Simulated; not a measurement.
# Eu2F12Pb2, r2SCAN: a self-consistent calculation at fixed positions

Program: an electronic-structure code (development build), plane waves with its own PAW datasets. The cell is a known structure type with other elements put in, at an estimated volume. It was generated, and needn't be a real material.

## Input

Lengths are in Å, energies in eV and positions fractional. Keys for the starting density, mixing and convergence are left out.

```yaml
crystal:
  lattice:
    - [5.278383, 0.0, 0.0]
    - [0.0, 5.278383, 0.0]
    - [0.0, 0.0, 9.077603]
  atoms:
    - { symbol: Eu, position: [0.0, 0.0, 0.0] }
    - { symbol: Eu, position: [0.0, 0.0, 0.5] }
    - { symbol: F, position: [0.196, 0.196, 0.25] }
    - { symbol: F, position: [0.804, 0.196, 0.75] }
    - { symbol: F, position: [0.804, 0.804, 0.25] }
    - { symbol: F, position: [0.196, 0.804, 0.75] }
    - { symbol: F, position: [0.804, 0.804, 0.75] }
    - { symbol: F, position: [0.196, 0.804, 0.25] }
    - { symbol: F, position: [0.196, 0.196, 0.75] }
    - { symbol: F, position: [0.804, 0.196, 0.25] }
    - { symbol: F, position: [0.0, 0.5, 0.5] }
    - { symbol: F, position: [0.5, 0.0, 0.0] }
    - { symbol: F, position: [0.5, 0.5, 0.0] }
    - { symbol: F, position: [0.5, 0.5, 0.5] }
    - { symbol: Pb, position: [0.5, 0.5, 0.25] }
    - { symbol: Pb, position: [0.5, 0.5, 0.75] }
kpoints:
  mp_grid: { grid: [4, 4, 2], shift: [0.0, 0.0, 0.0] }
magnetization:
  spin_polarized: false
scf:
  occupations: { method: fermi_dirac, width: 0.0377 }
  lower_state_search: standard
hamiltonian:
  pseudopotentials: { kind: paw }
  xc: r2scan
basis:
  ecutwfc: 500
```

## Result

- Free energy: -51110.5257 eV per cell, -3194.4079 eV per atom (its zero depends on the PAW datasets)
- Energy extrapolated to zero smearing: -51110.4929 eV per cell
- Valence electrons: 146
- k-points at the start of the run: 20 (the crystal's symmetry wasn't imposed)
- Spin: not polarised

Electrons near each atom are the smooth valence density's integral over a sphere (radii in Å: Eu 1.40, F 0.96, Pb 1.40). The spheres may overlap, only waves up to 11 Å⁻¹ are summed, and the values aren't ionic charges.

| Atom | Electrons |
|---|---|
| Eu 1 | 14.29 |
| Eu 2 | 14.29 |
| F 3 | 6.69 |
| F 4 | 6.69 |
| F 5 | 6.69 |
| F 6 | 6.69 |
| F 7 | 6.69 |
| F 8 | 6.69 |
| F 9 | 6.69 |
| F 10 | 6.69 |
| F 11 | 6.67 |
| F 12 | 6.67 |
| F 13 | 6.69 |
| F 14 | 6.69 |
| Pb 15 | 11.78 |
| Pb 16 | 11.78 |

Long-wave Fourier components of the smooth valence density, as its integral over the cell times exp(-iG·r), in electrons:

| h k l | d, Å | Re | Im |
|---|---|---|---|
| 0 1 0 | 5.278 | 9.22 | 0.00 |
| 1 0 0 | 5.278 | 9.22 | 0.00 |
| 0 1 1 | 4.563 | 13.3 | 0.00 |
| 0 1 -1 | 4.563 | 13.3 | 0.00 |
| 1 0 1 | 4.563 | -13.3 | 0.00 |
| 1 0 -1 | 4.563 | -13.3 | 0.00 |
| 0 0 2 | 4.539 | -21.0 | 0.00 |
| 1 1 0 | 3.732 | 45.2 | 0.00 |
| 1 -1 0 | 3.732 | 45.2 | 0.00 |
| 0 1 2 | 3.441 | 10.6 | 0.00 |
| 0 1 -2 | 3.441 | 10.6 | 0.00 |
| 1 0 2 | 3.441 | 10.6 | 0.00 |
| 1 0 -2 | 3.441 | 10.6 | 0.00 |
| 1 1 2 | 2.883 | -0.41 | 0.00 |

This state isn't known to be the ground state.
